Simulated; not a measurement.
# C8Yb6Sn2, a composed functional: a self-consistent calculation at fixed positions

Program: an electronic-structure code (development build), plane waves with its own PAW datasets. The cell is a known structure type with other elements put in, then strained and with its atoms displaced. It was generated, and needn't be a real material.

## Input

Lengths are in Å, energies in eV and positions fractional. Keys for the starting density, mixing and convergence are left out.

```yaml
crystal:
  lattice:
    - [5.987928, 0.033803, 0.047592]
    - [2.956978, -6.457175, 0.007566]
    - [1.612805, -0.00489, -5.622625]
  atoms:
    - { symbol: C, position: [0.283319, 0.273866, 0.928097] }
    - { symbol: C, position: [0.460539, 0.259578, 0.082576] }
    - { symbol: C, position: [0.706451, 0.754527, 0.069699] }
    - { symbol: C, position: [0.565334, 0.728027, 0.903163] }
    - { symbol: Yb, position: [0.319757, 0.375606, 0.506881] }
    - { symbol: Yb, position: [0.693434, 0.61732, 0.492289] }
    - { symbol: Yb, position: [0.753447, 0.0069, 0.759107] }
    - { symbol: Yb, position: [0.243468, 0.988803, 0.254452] }
    - { symbol: C, position: [0.058012, 0.735166, 0.421984] }
    - { symbol: C, position: [0.194143, 0.742529, 0.60258] }
    - { symbol: C, position: [0.959739, 0.25893, 0.570851] }
    - { symbol: C, position: [0.785079, 0.258619, 0.441521] }
    - { symbol: Sn, position: [0.260038, 0.006314, 0.733818] }
    - { symbol: Sn, position: [0.734297, 0.001796, 0.271206] }
    - { symbol: Yb, position: [0.193432, 0.620287, 0.005418] }
    - { symbol: Yb, position: [0.802278, 0.368739, 0.008512] }
kpoints:
  mp_grid: { grid: [4, 3, 3], shift: [0.5, 0.0, 0.0] }
magnetization:
  spin_polarized: false
scf:
  occupations: { method: fermi_dirac, width: 0.1247 }
  lower_state_search: standard
hamiltonian:
  pseudopotentials: { kind: paw }
  xc: { exchange: r2scan, correlation: pbesol }
basis:
  ecutwfc: 500
```

## Result

- Free energy: -97021.7129 eV per cell, -6063.8571 eV per atom (its zero depends on the PAW datasets)
- Energy extrapolated to zero smearing: -97021.3270 eV per cell
- Valence electrons: 204
- k-points at the start of the run: 18
- Spin: not polarised

Electrons near each atom are the smooth valence density's integral over a sphere (radii in Å: C 1.06, Yb 1.40, Sn 1.40). The spheres may overlap, only waves up to 11 Å⁻¹ are summed, and the values aren't ionic charges.

| Atom | Electrons |
|---|---|
| C 1 | 3.94 |
| C 2 | 4.00 |
| C 3 | 3.98 |
| C 4 | 3.95 |
| Yb 5 | 22.32 |
| Yb 6 | 22.29 |
| Yb 7 | 22.41 |
| Yb 8 | 22.36 |
| C 9 | 3.99 |
| C 10 | 4.01 |
| C 11 | 4.10 |
| C 12 | 4.12 |
| Sn 13 | 12.60 |
| Sn 14 | 12.62 |
| Yb 15 | 22.29 |
| Yb 16 | 22.27 |

Long-wave Fourier components of the smooth valence density, as its integral over the cell times exp(-iG·r), in electrons:

| h k l | d, Å | Re | Im |
|---|---|---|---|
| 0 1 0 | 6.474 | 3.59 | -1.77 |
| 0 0 1 | 5.635 | -2.18 | -0.91 |
| 1 0 0 | 5.293 | -2.29 | 1.05 |
| 1 1 0 | 5.245 | 4.70 | 2.07 |
| 1 0 1 | 4.436 | 2.57 | 0.67 |
| 1 1 1 | 4.419 | 2.11 | 0.92 |
| 0 1 1 | 4.261 | 1.40 | 0.99 |
| 0 1 -1 | 4.240 | -3.72 | -0.90 |
| 1 -1 0 | 3.476 | -1.59 | -1.30 |
| 1 0 -1 | 3.460 | 27.1 | 1.26 |
| 1 1 -1 | 3.441 | 32.6 | 3.42 |
| 1 2 0 | 3.436 | 1.63 | -2.77 |
| 0 2 0 | 3.237 | 32.5 | 0.46 |
| 1 -1 1 | 3.192 | -71.1 | 6.40 |

This state isn't known to be the ground state.
